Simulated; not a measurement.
# I2O4Sr2Bi2, PBEsol: a self-consistent calculation at fixed positions

Program: an electronic-structure code (development build), plane waves with its own PAW datasets. The cell is a known structure type with other elements put in, at an estimated volume, with no exact symmetry. It was generated, and needn't be a real material.

## Input

Lengths are in Å, energies in eV and positions fractional. Keys for the starting density, mixing and convergence are left out.

```yaml
crystal:
  lattice:
    - [5.73308121, -0.03027328, 0.00230916]
    - [2.90142768, -6.82587961, 0.07111965]
    - [-0.0022549, 0.05930657, -5.69506854]
  atoms:
    - { symbol: I, position: [0.724648, 0.501542, 0.745784] }
    - { symbol: I, position: [0.244273, 0.481226, 0.264542] }
    - { symbol: O, position: [0.216808, 0.018528, 0.008137] }
    - { symbol: O, position: [0.726145, 0.015397, 0.513978] }
    - { symbol: O, position: [0.757641, 0.990721, 0.984034] }
    - { symbol: O, position: [0.23768, 0.003462, 0.512075] }
    - { symbol: Sr, position: [0.403459, 0.200629, 0.753433] }
    - { symbol: Sr, position: [0.591337, 0.822414, 0.248765] }
    - { symbol: Bi, position: [0.068635, 0.848332, 0.736826] }
    - { symbol: Bi, position: [0.920614, 0.146287, 0.252443] }
kpoints:
  mp_grid: { grid: [4, 3, 3], shift: [0.0, 0.5, 0.0] }
magnetization:
  spin_polarized: false
scf:
  occupations: { method: gaussian, width: 0.256 }
  lower_state_search: "off"
hamiltonian:
  pseudopotentials: { kind: paw }
  xc: pbesol
basis:
  ecutwfc: 420
```

## Result

- Free energy: -48584.5007 eV per cell, -4858.4501 eV per atom (its zero depends on the PAW datasets)
- Energy extrapolated to zero smearing: -48584.5007 eV per cell
- Valence electrons: 108
- k-points at the start of the run: 19
- Spin: not polarised

Electrons near each atom are the smooth valence density's integral over a sphere (radii in Å: I 1.40, O 0.95, Sr 1.40, Bi 1.40). The spheres may overlap, only waves up to 11 Å⁻¹ are summed, and the values aren't ionic charges.

| Atom | Electrons |
|---|---|
| I 1 | 15.14 |
| I 2 | 15.14 |
| O 3 | 5.66 |
| O 4 | 5.66 |
| O 5 | 5.66 |
| O 6 | 5.65 |
| Sr 7 | 8.19 |
| Sr 8 | 8.14 |
| Bi 9 | 12.77 |
| Bi 10 | 12.80 |

Long-wave Fourier components of the smooth valence density, as its integral over the cell times exp(-iG·r), in electrons:

| h k l | d, Å | Re | Im |
|---|---|---|---|
| 0 1 0 | 6.809 | 14.1 | -2.89 |
| 0 0 1 | 5.694 | -2.66 | 1.25 |
| 1 1 0 | 5.303 | 8.96 | 1.75 |
| 1 0 0 | 5.264 | 7.80 | 0.42 |
| 0 1 -1 | 4.413 | 7.54 | 0.00 |
| 0 1 1 | 4.324 | -5.52 | -0.39 |
| 1 1 -1 | 3.898 | -8.16 | -4.62 |
| 1 0 1 | 3.880 | -8.90 | -0.95 |
| 1 1 1 | 3.864 | 7.18 | 2.48 |
| 1 0 -1 | 3.851 | 10.2 | 3.21 |
| 1 2 0 | 3.577 | 6.58 | 0.17 |
| 1 -1 0 | 3.541 | 9.40 | 0.51 |
| 0 2 0 | 3.405 | 28.3 | 1.64 |
| 1 2 -1 | 3.052 | 44.7 | 4.22 |

This state isn't known to be the ground state.
